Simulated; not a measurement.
# CdF4, r2SCAN: a self-consistent calculation at fixed positions

Program: an electronic-structure code (development build), plane waves with its own PAW datasets. The system is an isolated atom, molecule or cluster in a periodic box.

## Input

Lengths are in Å, energies in eV and positions fractional. Keys for the starting density, mixing and convergence are left out.

```yaml
crystal:
  lattice:
    - [13.705192, 0.0, 0.0]
    - [0.0, 13.705192, 0.0]
    - [0.0, 0.0, 13.705192]
  atoms:
    - { symbol: Cd, position: [0.5, 0.5, 0.5] }
    - { symbol: F, position: [0.587954658, 0.587954658, 0.587954658] }
    - { symbol: F, position: [0.587954658, 0.412045342, 0.412045342] }
    - { symbol: F, position: [0.412045342, 0.587954658, 0.412045342] }
    - { symbol: F, position: [0.412045342, 0.412045342, 0.587954658] }
kpoints:
  mp_grid: { grid: [1, 1, 1], shift: [0.0, 0.0, 0.0] }
magnetization:
  spin_polarized: false
scf:
  occupations: { method: fermi_dirac, width: 0.0287 }
  lower_state_search: "off"
hamiltonian:
  pseudopotentials: { kind: paw }
  xc: r2scan
basis:
  ecutwfc: 500
```

## Result

- Free energy: -11498.6317 eV per cell, -2299.7263 eV per atom (its zero depends on the PAW datasets)
- Energy extrapolated to zero smearing: -11498.5766 eV per cell
- Valence electrons: 48
- k-points at the start of the run: 1
- Spin: not polarised

Electrons near each atom are the smooth valence density's integral over a sphere (radii in Å: Cd 1.40, F 0.96). The spheres may overlap, only waves up to 11 Å⁻¹ are summed, and the values aren't ionic charges.

| Atom | Electrons |
|---|---|
| Cd 1 | 18.66 |
| F 2 | 6.52 |
| F 3 | 6.52 |
| F 4 | 6.52 |
| F 5 | 6.52 |

Long-wave Fourier components of the smooth valence density, as its integral over the cell times exp(-iG·r), in electrons:

| h k l | d, Å | Re | Im |
|---|---|---|---|
| 0 0 1 | 13.705 | -43.0 | 0.00 |
| 0 1 0 | 13.705 | -43.0 | 0.00 |
| 1 0 0 | 13.705 | -43.0 | 0.00 |
| 0 1 1 | 9.691 | 38.7 | 0.00 |
| 0 1 -1 | 9.691 | 38.7 | 0.00 |
| 1 0 1 | 9.691 | 38.7 | 0.00 |
| 1 0 -1 | 9.691 | 38.7 | 0.00 |
| 1 1 0 | 9.691 | 38.7 | 0.00 |
| 1 -1 0 | 9.691 | 38.7 | 0.00 |
| 1 1 1 | 7.913 | -35.1 | -4.00 |
| 1 1 -1 | 7.913 | -35.1 | 4.00 |
| 1 -1 1 | 7.913 | -35.1 | 4.00 |
| 1 -1 -1 | 7.913 | -35.1 | -4.00 |
| 0 0 2 | 6.853 | 29.9 | 0.00 |

This state isn't known to be the ground state.
